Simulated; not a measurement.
# B4Pd4Ir4, PBE: a self-consistent calculation at fixed positions

Program: an electronic-structure code (development build), plane waves with its own PAW datasets. The cell is disordered. It was generated, and needn't be a real material.

## Input

Lengths are in Å, energies in eV and positions fractional. Keys for the starting density, mixing and convergence are left out.

```yaml
crystal:
  lattice:
    - [4.42802, 0.32758, -0.204115]
    - [1.08822, 6.860496, -0.078985]
    - [1.19769, 0.428489, 5.117821]
  atoms:
    - { symbol: B, position: [0.779846, 0.962662, 0.877307] }
    - { symbol: B, position: [0.55204, 0.516993, 0.698068] }
    - { symbol: B, position: [0.071777, 0.837561, 0.607707] }
    - { symbol: B, position: [0.711297, 0.711556, 0.820604] }
    - { symbol: Pd, position: [0.631393, 0.460747, 0.281437] }
    - { symbol: Pd, position: [0.503416, 0.834458, 0.31576] }
    - { symbol: Pd, position: [0.975499, 0.081897, 0.312019] }
    - { symbol: Pd, position: [0.286235, 0.944156, 0.896201] }
    - { symbol: Ir, position: [0.866515, 0.264916, 0.879733] }
    - { symbol: Ir, position: [0.058041, 0.648669, 0.087872] }
    - { symbol: Ir, position: [0.083633, 0.524168, 0.559388] }
    - { symbol: Ir, position: [0.401661, 0.172389, 0.50571] }
kpoints:
  mp_grid: { grid: [4, 3, 4], shift: [0.5, 0.0, 0.0] }
magnetization:
  spin_polarized: false
scf:
  occupations: { method: fermi_dirac }
  lower_state_search: "off"
hamiltonian:
  pseudopotentials: { kind: paw }
  xc: pbe
basis:
  ecutwfc: 420
```

## Result

- Free energy: -76249.6929 eV per cell, -6354.1411 eV per atom (its zero depends on the PAW datasets)
- Energy extrapolated to zero smearing: -76249.5327 eV per cell
- Valence electrons: 152
- k-points at the start of the run: 24
- Spin: not polarised

Electrons near each atom are the smooth valence density's integral over a sphere (radii in Å: B 1.15, Pd 1.40, Ir 1.40). The spheres may overlap, only waves up to 11 Å⁻¹ are summed, and the values aren't ionic charges.

| Atom | Electrons |
|---|---|
| B 1 | 2.92 |
| B 2 | 2.78 |
| B 3 | 2.94 |
| B 4 | 3.01 |
| Pd 5 | 17.74 |
| Pd 6 | 17.60 |
| Pd 7 | 17.66 |
| Pd 8 | 17.97 |
| Ir 9 | 16.11 |
| Ir 10 | 16.06 |
| Ir 11 | 16.34 |
| Ir 12 | 16.10 |

Long-wave Fourier components of the smooth valence density, as its integral over the cell times exp(-iG·r), in electrons:

| h k l | d, Å | Re | Im |
|---|---|---|---|
| 0 1 0 | 6.747 | 4.41 | -0.86 |
| 0 0 1 | 5.169 | -7.58 | -19.0 |
| 1 0 0 | 4.264 | 7.88 | -6.19 |
| 0 1 1 | 4.238 | 14.1 | 13.1 |
| 1 1 0 | 4.015 | 4.89 | -20.7 |
| 0 1 -1 | 3.981 | -3.72 | 8.60 |
| 1 0 1 | 3.602 | 24.9 | 13.4 |
| 1 1 1 | 3.526 | 11.2 | -21.1 |
| 0 2 0 | 3.374 | 12.1 | -5.46 |
| 1 -1 0 | 3.299 | -19.7 | -9.45 |
| 1 0 -1 | 3.046 | 2.13 | -5.01 |
| 1 2 0 | 2.975 | -0.88 | -34.4 |
| 1 -1 1 | 2.915 | -7.96 | -18.1 |
| 0 2 1 | 2.913 | -11.3 | 1.77 |

This state isn't known to be the ground state.
